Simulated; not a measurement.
# S6Tl6B2, a composed functional: a self-consistent calculation at fixed positions

Program: an electronic-structure code (development build), plane waves with its own PAW datasets. The cell is strained, with displaced atoms. It was generated, and needn't be a real material.

## Input

Lengths are in Å, energies in eV and positions fractional. Keys for the starting density, mixing and convergence are left out.

```yaml
crystal:
  lattice:
    - [5.494771, 1.1e-05, -9.7e-05]
    - [2.0e-05, 9.790001, 0.00022]
    - [-0.955041, 0.000148, 6.68484]
  atoms:
    - { symbol: S, position: [0.689577, 0.248715, 0.440458] }
    - { symbol: S, position: [0.320273, 0.744893, 0.564175] }
    - { symbol: Tl, position: [0.72672, 0.559019, 0.324447] }
    - { symbol: Tl, position: [0.268382, 0.058634, 0.677932] }
    - { symbol: Tl, position: [0.263085, 0.445724, 0.665532] }
    - { symbol: Tl, position: [0.73166, 0.937988, 0.332644] }
    - { symbol: B, position: [0.390268, 0.257541, 0.260781] }
    - { symbol: B, position: [0.606275, 0.751313, 0.748635] }
    - { symbol: S, position: [0.257498, 0.090216, 0.166756] }
    - { symbol: S, position: [0.757124, 0.585527, 0.82601] }
    - { symbol: S, position: [0.743537, 0.912952, 0.831269] }
    - { symbol: S, position: [0.253348, 0.409698, 0.175366] }
    - { symbol: Tl, position: [0.819407, 0.250282, 0.971423] }
    - { symbol: Tl, position: [0.165676, 0.743556, 0.022036] }
kpoints:
  mp_grid: { grid: [4, 2, 3], shift: [0.0, 0.5, 0.0] }
magnetization:
  spin_polarized: false
scf:
  occupations: { method: fermi_dirac }
  lower_state_search: "off"
hamiltonian:
  pseudopotentials: { kind: paw }
  xc: { exchange: r2scan, correlation: pbesol }
basis:
  ecutwfc: 500
```

## Result

- Free energy: -74611.0562 eV per cell, -5329.3612 eV per atom (its zero depends on the PAW datasets)
- Energy extrapolated to zero smearing: -74611.0562 eV per cell
- Valence electrons: 120
- k-points at the start of the run: 12
- Spin: not polarised

Electrons near each atom are the smooth valence density's integral over a sphere (radii in Å: S 1.32, Tl 1.40, B 1.15). The spheres may overlap, only waves up to 11 Å⁻¹ are summed, and the values aren't ionic charges.

| Atom | Electrons |
|---|---|
| S 1 | 5.39 |
| S 2 | 5.43 |
| Tl 3 | 11.14 |
| Tl 4 | 11.14 |
| Tl 5 | 11.15 |
| Tl 6 | 11.14 |
| B 7 | 3.26 |
| B 8 | 3.19 |
| S 9 | 5.44 |
| S 10 | 5.46 |
| S 11 | 5.50 |
| S 12 | 5.58 |
| Tl 13 | 11.15 |
| Tl 14 | 11.16 |

Long-wave Fourier components of the smooth valence density, as the integral over the cell of the density times exp(-iG·r), in electrons:

| h k l | d, Å | Re | Im |
|---|---|---|---|
| 0 1 0 | 9.790 | -0.96 | 0.31 |
| 0 0 1 | 6.685 | 0.94 | 0.59 |
| 0 1 1 | 5.521 | -0.22 | 0.55 |
| 0 1 -1 | 5.521 | 0.82 | -0.77 |
| 1 0 0 | 5.439 | -2.76 | 0.46 |
| 0 2 0 | 4.895 | 4.39 | -0.99 |
| 1 1 0 | 4.755 | -0.98 | 1.03 |
| 1 -1 0 | 4.755 | -0.05 | 0.16 |
| 1 0 -1 | 4.546 | -2.16 | -0.43 |
| 1 -1 -1 | 4.123 | -7.63 | -0.26 |
| 1 1 -1 | 4.123 | 6.40 | -0.07 |
| 1 0 1 | 3.954 | 27.7 | 0.85 |
| 0 2 1 | 3.950 | -18.3 | -0.71 |
| 0 2 -1 | 3.949 | -19.9 | -1.43 |

This state isn't known to be the ground state.
